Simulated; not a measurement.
# Pd4Sb4Se4, r2SCAN: a self-consistent calculation at fixed positions

Program: an electronic-structure code (development build), plane waves with its own PAW datasets. The cell matches entry 9012264 of the Crystallography Open Database, at 0.977 times its volume per atom.

## Input

Lengths are in Å, energies in eV and positions fractional. Keys for the starting density, mixing and convergence are left out.

```yaml
crystal:
  lattice:
    - [6.27529, 0.0, 0.0]
    - [0.0, 6.27529, 0.0]
    - [0.0, 0.0, 6.27529]
  atoms:
    - { symbol: Pd, position: [0.99618, 0.99618, 0.99618] }
    - { symbol: Pd, position: [0.50382, 0.00382, 0.49618] }
    - { symbol: Pd, position: [0.49618, 0.50382, 0.00382] }
    - { symbol: Pd, position: [0.00382, 0.49618, 0.50382] }
    - { symbol: Sb, position: [0.62342, 0.62342, 0.62342] }
    - { symbol: Sb, position: [0.87658, 0.37658, 0.12342] }
    - { symbol: Sb, position: [0.12342, 0.87658, 0.37658] }
    - { symbol: Sb, position: [0.37658, 0.12342, 0.87658] }
    - { symbol: Se, position: [0.38203, 0.38203, 0.38203] }
    - { symbol: Se, position: [0.11797, 0.61797, 0.88203] }
    - { symbol: Se, position: [0.88203, 0.11797, 0.61797] }
    - { symbol: Se, position: [0.61797, 0.88203, 0.11797] }
kpoints:
  mp_grid: { grid: [3, 3, 3], shift: [0.5, 0.5, 0.5] }
magnetization:
  spin_polarized: false
scf:
  occupations: { method: fermi_dirac }
  lower_state_search: "off"
hamiltonian:
  pseudopotentials: { kind: paw }
  xc: r2scan
basis:
  ecutwfc: 500
```

## Result

- Free energy: -75857.1242 eV per cell, -6321.4270 eV per atom (its zero depends on the PAW datasets)
- Energy extrapolated to zero smearing: -75857.0203 eV per cell
- Valence electrons: 196
- k-points at the start of the run: 4
- Spin: not polarised

Electrons near each atom are the smooth valence density's integral over a sphere (radii in Å: Pd 1.40, Sb 1.40, Se 1.40). The spheres may overlap, only waves up to 11 Å⁻¹ are summed, and the values aren't ionic charges.

| Atom | Electrons |
|---|---|
| Pd 1 | 17.50 |
| Pd 2 | 17.50 |
| Pd 3 | 17.50 |
| Pd 4 | 17.50 |
| Sb 5 | 13.13 |
| Sb 6 | 13.13 |
| Sb 7 | 13.13 |
| Sb 8 | 13.13 |
| Se 9 | 15.12 |
| Se 10 | 15.12 |
| Se 11 | 15.12 |
| Se 12 | 15.12 |

Long-wave Fourier components of the smooth valence density, as its integral over the cell times exp(-iG·r), in electrons:

| h k l | d, Å | Re | Im |
|---|---|---|---|
| 0 1 1 | 4.437 | 0.00 | 4.84 |
| 0 1 -1 | 4.437 | 0.00 | 4.84 |
| 1 0 1 | 4.437 | 0.00 | 4.84 |
| 1 0 -1 | 4.437 | 0.00 | -4.84 |
| 1 1 0 | 4.437 | 0.00 | 4.84 |
| 1 -1 0 | 4.437 | 0.00 | 4.84 |
| 1 1 1 | 3.623 | 18.8 | 0.97 |
| 1 1 -1 | 3.623 | 18.8 | -0.97 |
| 1 -1 1 | 3.623 | 18.8 | -0.97 |
| 1 -1 -1 | 3.623 | 18.8 | 0.97 |
| 0 0 2 | 3.138 | 52.9 | 0.00 |
| 0 2 0 | 3.138 | 52.9 | 0.00 |
| 2 0 0 | 3.138 | 52.9 | 0.00 |
| 0 1 2 | 2.806 | 0.00 | -4.85 |

This state isn't known to be the ground state.
